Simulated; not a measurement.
# CSH4, a composed functional: a self-consistent calculation at fixed positions

Program: an electronic-structure code (development build), plane waves with its own PAW datasets. The system is an isolated atom, molecule or cluster in a periodic box.

## Input

Lengths are in Å, energies in eV and positions fractional. Keys for the starting density, mixing and convergence are left out.

```yaml
crystal:
  lattice:
    - [9.627821, 0.0, 0.0]
    - [0.0, 8.999303, 0.0]
    - [0.0, 0.0, 10.41342]
  atoms:
    - { symbol: C, position: [0.45722476, 0.486737238, 0.45897532] }
    - { symbol: S, position: [0.62179631, 0.451005433, 0.53084957] }
    - { symbol: H, position: [0.421140353, 0.595382312, 0.481932204] }
    - { symbol: H, position: [0.37820369, 0.404617688, 0.493206229] }
    - { symbol: H, position: [0.471745682, 0.479461061, 0.349671618] }
    - { symbol: H, position: [0.594118287, 0.539495824, 0.650328382] }
kpoints:
  mp_grid: { grid: [1, 1, 1], shift: [0.0, 0.0, 0.0] }
magnetization:
  spin_polarized: false
scf:
  occupations: { method: fermi_dirac }
  lower_state_search: "off"
hamiltonian:
  pseudopotentials: { kind: paw }
  xc: { exchange: r2scan, correlation: pbe }
basis:
  ecutwfc: 500
```

## Result

- Free energy: -1222.1858 eV per cell, -203.6976 eV per atom (its zero depends on the PAW datasets)
- Energy extrapolated to zero smearing: -1222.1858 eV per cell
- Valence electrons: 14
- k-points at the start of the run: 1
- Spin: not polarised

Electrons near each atom are the smooth valence density's integral over a sphere (radii in Å: C 1.06, S 1.32, H 0.66). The spheres may overlap, only waves up to 11 Å⁻¹ are summed, and the values aren't ionic charges.

| Atom | Electrons |
|---|---|
| C 1 | 4.49 |
| S 2 | 5.58 |
| H 3 | 0.91 |
| H 4 | 0.85 |
| H 5 | 0.81 |
| H 6 | 0.64 |

Long-wave Fourier components of the smooth valence density, as its integral over the cell times exp(-iG·r), in electrons:

| h k l | d, Å | Re | Im |
|---|---|---|---|
| 0 0 1 | 10.413 | -12.3 | -0.05 |
| 1 0 0 | 9.628 | -10.8 | 2.21 |
| 0 1 0 | 8.999 | -12.4 | -1.93 |
| 1 0 1 | 7.069 | 7.93 | -1.47 |
| 1 0 -1 | 7.069 | 11.0 | -2.24 |
| 0 1 1 | 6.809 | 10.9 | 1.92 |
| 0 1 -1 | 6.809 | 10.7 | 1.63 |
| 1 1 0 | 6.574 | 10.4 | -0.58 |
| 1 -1 0 | 6.574 | 8.89 | -3.20 |
| 1 1 1 | 5.559 | -7.74 | 0.12 |
| 1 1 -1 | 5.559 | -10.4 | 0.64 |
| 1 -1 1 | 5.559 | -6.31 | 2.19 |
| 1 -1 -1 | 5.559 | -9.06 | 3.38 |
| 0 0 2 | 5.207 | 8.41 | 0.20 |

This state isn't known to be the ground state.
